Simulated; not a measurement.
# ErZn12, r2SCAN: a self-consistent calculation at fixed positions

Program: an electronic-structure code (development build), plane waves with its own PAW datasets. The cell is a slab in vacuum. It was generated, and needn't be a real material.

## Input

Lengths are in Å, energies in eV and positions fractional. Keys for the starting density, mixing and convergence are left out.

```yaml
crystal:
  lattice:
    - [6.747846, 0.0, 0.0]
    - [-0.907662, -6.626809, 0.0]
    - [0.0, 0.0, 19.97323971]
  atoms:
    - { symbol: Er, position: [0.975567, 0.024392, 0.42598882] }
    - { symbol: Zn, position: [0.338882, 0.190415, 0.53717445] }
    - { symbol: Zn, position: [0.828562, 0.663436, 0.53801418] }
    - { symbol: Zn, position: [0.464429, 0.046297, 0.42656057] }
    - { symbol: Zn, position: [0.949969, 0.5074, 0.42556942] }
    - { symbol: Zn, position: [0.587308, 0.932997, 0.53500586] }
    - { symbol: Zn, position: [0.683629, 0.345762, 0.48416642] }
    - { symbol: Zn, position: [0.06784, 0.38606, 0.5362191] }
    - { symbol: Zn, position: [0.985924, 0.991938, 0.57443058] }
    - { symbol: Zn, position: [0.297889, 0.397661, 0.42662022] }
    - { symbol: Zn, position: [0.223552, 0.763491, 0.50236958] }
    - { symbol: Zn, position: [0.59961, 0.683829, 0.42567771] }
    - { symbol: Zn, position: [0.428409, 0.558077, 0.55565476] }
kpoints:
  mp_grid: { grid: [3, 3, 1], shift: [0.0, 0.5, 0.0] }
magnetization:
  spin_polarized: false
scf:
  occupations: { method: cold, width: 0.0652 }
  lower_state_search: standard
hamiltonian:
  pseudopotentials: { kind: paw }
  xc: r2scan
efield:
  axis: 3
  dipole_correction: true
basis:
  ecutwfc: 500
```

## Result

- Free energy: -52000.2956 eV per cell, -4000.0227 eV per atom (its zero depends on the PAW datasets)
- Energy extrapolated to zero smearing: -52000.2886 eV per cell
- Valence electrons: 166
- k-points at the start of the run: 5
- Spin: not polarised

Electrons near each atom are the smooth valence density's integral over a sphere (radii in Å: Er 1.40, Zn 1.40). The spheres may overlap, only waves up to 11 Å⁻¹ are summed, and the values aren't ionic charges.

| Atom | Electrons |
|---|---|
| Er 1 | 19.90 |
| Zn 2 | 11.45 |
| Zn 3 | 11.42 |
| Zn 4 | 11.25 |
| Zn 5 | 11.35 |
| Zn 6 | 11.32 |
| Zn 7 | 11.44 |
| Zn 8 | 11.40 |
| Zn 9 | 11.16 |
| Zn 10 | 11.25 |
| Zn 11 | 11.35 |
| Zn 12 | 11.18 |
| Zn 13 | 11.34 |

Long-wave Fourier components of the smooth valence density, as its integral over the cell times exp(-iG·r), in electrons:

| h k l | d, Å | Re | Im |
|---|---|---|---|
| 0 0 1 | 19.973 | -154 | -11.7 |
| 0 0 2 | 9.987 | 120 | 18.5 |
| 1 0 0 | 6.685 | 5.29 | -3.20 |
| 0 0 3 | 6.658 | -74.2 | -17.2 |
| 0 1 0 | 6.627 | 1.04 | 0.62 |
| 1 0 1 | 6.340 | -2.00 | 2.09 |
| 1 0 -1 | 6.340 | -5.96 | 4.08 |
| 0 1 1 | 6.290 | -2.80 | -1.14 |
| 0 1 -1 | 6.290 | 2.72 | -0.17 |
| 1 0 2 | 5.556 | -3.28 | -0.81 |
| 1 0 -2 | 5.556 | 4.23 | -4.68 |
| 0 1 2 | 5.522 | 2.39 | 1.84 |
| 0 1 -2 | 5.522 | -7.68 | -0.32 |
| 1 -1 0 | 5.062 | 19.2 | 5.32 |

This state isn't known to be the ground state.
